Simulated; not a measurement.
# LaN, a composed functional: a self-consistent calculation at fixed positions

Program: an electronic-structure code (development build), plane waves with its own PAW datasets. The cell matches entry 9008658 of the Crystallography Open Database, at 1.003 times its volume per atom.

## Input

Lengths are in Å, energies in eV and positions fractional. Keys for the starting density, mixing and convergence are left out.

```yaml
crystal:
  lattice:
    - [0.0, 2.6532287, 2.6532287]
    - [2.6532287, 0.0, 2.6532287]
    - [2.6532287, 2.6532287, 0.0]
  atoms:
    - { symbol: La, position: [0.0, 0.0, 0.0] }
    - { symbol: "N", position: [0.5, 0.5, 0.5] }
kpoints:
  mp_grid: { grid: [6, 6, 6], shift: [0.0, 0.0, 0.0] }
magnetization:
  spin_polarized: false
scf:
  occupations: { method: fermi_dirac }
  lower_state_search: "off"
hamiltonian:
  pseudopotentials: { kind: paw }
  xc: { exchange: { rpw86: 0.46, pbe: 0.54 }, correlation: pbe }
basis:
  ecutwfc: 420
```

## Result

- Free energy: -6664.9373 eV per cell, -3332.4687 eV per atom (its zero depends on the PAW datasets)
- Energy extrapolated to zero smearing: -6664.9324 eV per cell
- Valence electrons: 16
- k-points at the start of the run: 16
- Spin: not polarised

Electrons near each atom are the smooth valence density's integral over a sphere (radii in Å: La 1.40, N 1.02). The spheres may overlap, only waves up to 11 Å⁻¹ are summed, and the values aren't ionic charges.

| Atom | Electrons |
|---|---|
| La 1 | 8.26 |
| N 2 | 4.74 |

Long-wave Fourier components of the smooth valence density, as its integral over the cell times exp(-iG·r), in electrons:

| h k l | d, Å | Re | Im |
|---|---|---|---|
| 0 1 0 | 3.064 | 0.59 | 0.00 |
| 1 0 0 | 3.064 | 0.59 | 0.00 |
| 0 0 1 | 3.064 | 0.59 | 0.00 |
| 1 1 1 | 3.064 | 0.59 | 0.00 |
| 0 1 1 | 2.653 | 6.39 | 0.00 |
| 1 0 1 | 2.653 | 6.39 | 0.00 |
| 1 1 0 | 2.653 | 6.39 | 0.00 |
| 1 -1 0 | 1.876 | 2.81 | 0.00 |
| 0 1 -1 | 1.876 | 2.81 | 0.00 |
| 1 0 -1 | 1.876 | 2.81 | 0.00 |
| 1 2 1 | 1.876 | 2.81 | 0.00 |
| 2 1 1 | 1.876 | 2.81 | 0.00 |
| 1 1 2 | 1.876 | 2.81 | 0.00 |
| 0 2 1 | 1.600 | -0.80 | 0.00 |

This state isn't known to be the ground state.
